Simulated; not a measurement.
# Pt3, a composed functional: a self-consistent calculation at fixed positions

Program: an electronic-structure code (development build), plane waves with its own PAW datasets. The cell is a crystal's, with a point defect. It was generated, and needn't be a real material.

## Input

Lengths are in Å, energies in eV and positions fractional. Keys for the starting density, mixing and convergence are left out.

```yaml
crystal:
  lattice:
    - [4.056117, -0.001853, 0.001062]
    - [-0.001853, 4.065126, 0.009635]
    - [0.001062, 0.009635, 4.046631]
  atoms:
    - { symbol: Pt, position: [0.999798, 0.518515, 0.558329] }
    - { symbol: Pt, position: [0.523306, 0.028242, 0.523504] }
    - { symbol: Pt, position: [0.483451, 0.522708, 0.007342] }
kpoints:
  mp_grid: { grid: [5, 5, 5], shift: [0.5, 0.5, 0.0] }
magnetization:
  spin_polarized: false
scf:
  occupations: { method: fermi_dirac }
  lower_state_search: "off"
hamiltonian:
  pseudopotentials: { kind: paw }
  xc:
    exchange: { pbe: { weight: 1.0, kappa: 0.991, mu: 0.1658 } }
    correlation: pbe
basis:
  ecutwfc: 420
```

## Result

- Free energy: -37320.2523 eV per cell, -12440.0841 eV per atom (its zero depends on the PAW datasets)
- Energy extrapolated to zero smearing: -37320.1902 eV per cell
- Valence electrons: 54
- k-points at the start of the run: 63
- Spin: not polarised

Electrons near each atom are the smooth valence density's integral over a sphere (radii in Å: Pt 1.40). The spheres may overlap, only waves up to 11 Å⁻¹ are summed, and the values aren't ionic charges.

| Atom | Electrons |
|---|---|
| Pt 1 | 16.69 |
| Pt 2 | 16.67 |
| Pt 3 | 16.70 |

Long-wave Fourier components of the smooth valence density, as its integral over the cell times exp(-iG·r), in electrons:

| h k l | d, Å | Re | Im |
|---|---|---|---|
| 0 1 0 | 4.065 | -13.3 | 1.08 |
| 1 0 0 | 4.056 | -13.1 | 0.58 |
| 0 0 1 | 4.047 | -12.3 | 6.16 |
| 0 1 1 | 2.875 | -10.8 | 0.41 |
| 1 -1 0 | 2.873 | -10.5 | 0.99 |
| 1 1 0 | 2.870 | -9.70 | 4.07 |
| 1 0 1 | 2.865 | -10.0 | 0.06 |
| 1 0 -1 | 2.864 | -9.46 | -5.20 |
| 0 1 -1 | 2.861 | -10.5 | 3.88 |
| 1 -1 -1 | 2.346 | 23.0 | 7.59 |
| 1 1 1 | 2.345 | 22.6 | -8.16 |
| 1 -1 1 | 2.339 | 23.9 | -1.33 |
| 1 1 -1 | 2.337 | 23.9 | 0.66 |
| 0 2 0 | 2.033 | 18.8 | -5.65 |

This state isn't known to be the ground state.
